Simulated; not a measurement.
# MgPr, a composed functional: a self-consistent calculation at fixed positions

Program: an electronic-structure code (development build), plane waves with its own PAW datasets. The cell is a known structure type with other elements put in, at an estimated volume. It was generated, and needn't be a real material.

## Input

Lengths are in Å, energies in eV and positions fractional. Keys for the starting density, mixing and convergence are left out.

```yaml
crystal:
  lattice:
    - [3.844165, 0.0, 0.0]
    - [0.0, 3.844165, 0.0]
    - [0.0, 0.0, 3.844165]
  atoms:
    - { symbol: Mg, position: [0.0, 0.0, 0.0] }
    - { symbol: Pr, position: [0.5, 0.5, 0.5] }
kpoints:
  mp_grid: { grid: [3, 3, 3], shift: [0, 0, 0] }
magnetization:
  spin_polarized: false
scf:
  occupations: { method: fermi_dirac }
hamiltonian:
  pseudopotentials: { kind: paw }
  xc:
    exchange: pbe
    correlation: pbe
    exx: [{ coeff: 0.186, omega: 1.169 }, { coeff: 0.098 }]
basis:
  ecutwfc: 420
```

## Result

The hybrid ran on the mesh above. Its free energy and density were then corrected to a 5×5×5 mesh, by adding the change that a PBE run showed between the two meshes.

- Free energy: -8858.8130 eV per cell, -4429.4065 eV per atom (its zero depends on the PAW datasets)
- Valence electrons: 23
- k-points at the start of the run: 4
- Spin: not polarised

Electrons near each atom are the smooth valence density's integral over a sphere (radii in Å: Mg 1.40, Pr 1.40). The spheres may overlap, only waves up to 11 Å⁻¹ are summed, and the values aren't ionic charges.

| Atom | Electrons |
|---|---|
| Mg 1 | 8.97 |
| Pr 2 | 10.39 |

Long-wave Fourier components of the smooth valence density, as its integral over the cell times exp(-iG·r), in electrons:

| h k l | d, Å | Re | Im |
|---|---|---|---|
| 0 0 1 | 3.844 | 0.45 | 0.00 |
| 0 1 0 | 3.844 | 0.45 | 0.00 |
| 1 0 0 | 3.844 | 0.45 | 0.00 |
| 0 1 1 | 2.718 | 11.5 | 0.00 |
| 0 1 -1 | 2.718 | 11.5 | 0.00 |
| 1 0 1 | 2.718 | 11.5 | 0.00 |
| 1 0 -1 | 2.718 | 11.5 | 0.00 |
| 1 1 0 | 2.718 | 11.5 | 0.00 |
| 1 -1 0 | 2.718 | 11.5 | 0.00 |
| 1 1 1 | 2.219 | 2.81 | 0.00 |
| 1 1 -1 | 2.219 | 2.81 | 0.00 |
| 1 -1 1 | 2.219 | 2.81 | 0.00 |
| 1 -1 -1 | 2.219 | 2.81 | 0.00 |
| 0 0 2 | 1.922 | 7.72 | 0.00 |

A later search on this cell and these settings reached a state 154 meV per atom lower, so the state above isn't the ground state.
